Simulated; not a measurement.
# Ir2ErIn, PBE: a self-consistent calculation at fixed positions

Program: an electronic-structure code (development build), plane waves with its own PAW datasets. The cell is a known structure type with other elements put in, then strained and with its atoms displaced. It was generated, and needn't be a real material.

## Input

Lengths are in Å, energies in eV and positions fractional. Keys for the starting density, mixing and convergence are left out.

```yaml
crystal:
  lattice:
    - [0.029084, 3.183559, 3.280744]
    - [3.344922, -0.034327, 3.344155]
    - [3.316362, 3.21841, -0.005766]
  atoms:
    - { symbol: Ir, position: [0.221239, 0.234699, 0.270003] }
    - { symbol: Ir, position: [0.747009, 0.704588, 0.789877] }
    - { symbol: Er, position: [0.002138, 0.027661, 0.977227] }
    - { symbol: In, position: [0.514714, 0.459979, 0.50966] }
kpoints:
  mp_grid: { grid: [5, 5, 5], shift: [0.0, 0.5, 0.5] }
magnetization:
  spin_polarized: false
scf:
  occupations: { method: fermi_dirac }
  lower_state_search: "off"
hamiltonian:
  pseudopotentials: { kind: paw }
  xc: pbe
basis:
  ecutwfc: 420
```

## Result

- Free energy: -41555.1952 eV per cell, -10388.7988 eV per atom (its zero depends on the PAW datasets)
- Energy extrapolated to zero smearing: -41554.9078 eV per cell
- Valence electrons: 69
- k-points at the start of the run: 63
- Spin: not polarised

Electrons near each atom are the smooth valence density's integral over a sphere (radii in Å: Ir 1.40, Er 1.40, In 1.40). The spheres may overlap, only waves up to 11 Å⁻¹ are summed, and the values aren't ionic charges.

| Atom | Electrons |
|---|---|
| Ir 1 | 15.98 |
| Ir 2 | 15.98 |
| Er 3 | 20.40 |
| In 4 | 11.71 |

Long-wave Fourier components of the smooth valence density, as its integral over the cell times exp(-iG·r), in electrons:

| h k l | d, Å | Re | Im |
|---|---|---|---|
| 0 1 0 | 3.838 | 5.40 | -5.60 |
| 0 0 1 | 3.795 | 8.94 | 2.64 |
| 1 1 1 | 3.784 | 6.46 | -1.74 |
| 1 0 0 | 3.741 | 9.56 | 0.80 |
| 0 1 1 | 3.316 | 1.67 | 1.03 |
| 1 1 0 | 3.314 | 2.38 | -7.89 |
| 1 0 1 | 3.218 | 2.00 | 2.62 |
| 1 2 1 | 2.365 | 31.6 | 3.74 |
| 0 1 -1 | 2.333 | 30.3 | 3.44 |
| 1 0 -1 | 2.324 | 31.5 | 2.12 |
| 1 1 2 | 2.310 | 31.8 | 0.14 |
| 1 -1 0 | 2.309 | 31.2 | -1.33 |
| 2 1 1 | 2.285 | 31.1 | 2.20 |
| 1 2 0 | 2.015 | 6.30 | -4.95 |

This state isn't known to be the ground state.
